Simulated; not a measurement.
# Si4Pt4Th2, PBE: a self-consistent calculation at fixed positions

Program: an electronic-structure code (development build), plane waves with its own PAW datasets. The cell is strained, with displaced atoms. It was generated, and needn't be a real material.

## Input

Lengths are in Å, energies in eV and positions fractional. Keys for the starting density, mixing and convergence are left out.

```yaml
crystal:
  lattice:
    - [-2.262491, 2.063411, 5.078835]
    - [4.385692, 0.003787, -0.062222]
    - [2.270064, 6.491268, -5.206458]
  atoms:
    - { symbol: Si, position: [0.03824, 0.288057, 0.361018] }
    - { symbol: Si, position: [0.561433, 0.382128, 0.824746] }
    - { symbol: Si, position: [0.473027, 0.630649, 0.195432] }
    - { symbol: Si, position: [0.964482, 0.655044, 0.687657] }
    - { symbol: Pt, position: [0.108841, 0.273102, 0.615294] }
    - { symbol: Pt, position: [0.685194, 0.2303, 0.144687] }
    - { symbol: Pt, position: [0.400558, 0.811358, 0.875766] }
    - { symbol: Pt, position: [0.862008, 0.754452, 0.39367] }
    - { symbol: Th, position: [0.031552, 0.030271, 0.998751] }
    - { symbol: Th, position: [0.579085, 0.040071, 0.515832] }
kpoints:
  mp_grid: { grid: [4, 5, 3], shift: [0.5, 0.0, 0.0] }
magnetization:
  spin_polarized: false
scf:
  occupations: { method: fermi_dirac }
  lower_state_search: "off"
hamiltonian:
  pseudopotentials: { kind: paw }
  xc: pbe
basis:
  ecutwfc: 420
```

## Result

- Free energy: -79109.1651 eV per cell, -7910.9165 eV per atom (its zero depends on the PAW datasets)
- Energy extrapolated to zero smearing: -79109.0894 eV per cell
- Valence electrons: 112
- k-points at the start of the run: 30
- Spin: not polarised

Electrons near each atom are the smooth valence density's integral over a sphere (radii in Å: Si 1.40, Pt 1.40, Th 1.40). The spheres may overlap, only waves up to 11 Å⁻¹ are summed, and the values aren't ionic charges.

| Atom | Electrons |
|---|---|
| Si 1 | 4.75 |
| Si 2 | 3.63 |
| Si 3 | 3.64 |
| Si 4 | 3.85 |
| Pt 5 | 17.52 |
| Pt 6 | 17.27 |
| Pt 7 | 17.22 |
| Pt 8 | 17.56 |
| Th 9 | 8.42 |
| Th 10 | 8.58 |

Long-wave Fourier components of the smooth valence density, as its integral over the cell times exp(-iG·r), in electrons:

| h k l | d, Å | Re | Im |
|---|---|---|---|
| 0 0 1 | 7.965 | -4.22 | 0.74 |
| 1 0 0 | 5.233 | 4.12 | 9.82 |
| 1 0 -1 | 5.076 | -46.2 | -2.31 |
| 1 -1 -1 | 4.067 | -1.85 | -0.40 |
| 0 1 0 | 3.984 | 12.5 | -3.60 |
| 0 0 2 | 3.983 | 9.13 | -0.06 |
| 1 0 1 | 3.900 | 7.13 | -5.26 |
| 1 -1 0 | 3.838 | -5.49 | 7.80 |
| 0 1 1 | 3.806 | 2.87 | 1.59 |
| 1 0 -2 | 3.711 | 3.82 | 5.47 |
| 1 -1 -2 | 3.439 | -2.31 | -3.34 |
| 0 1 -1 | 3.362 | 7.08 | 0.09 |
| 0 1 2 | 3.063 | -31.3 | 5.76 |
| 1 -1 1 | 3.059 | -29.7 | -1.65 |

This state isn't known to be the ground state.
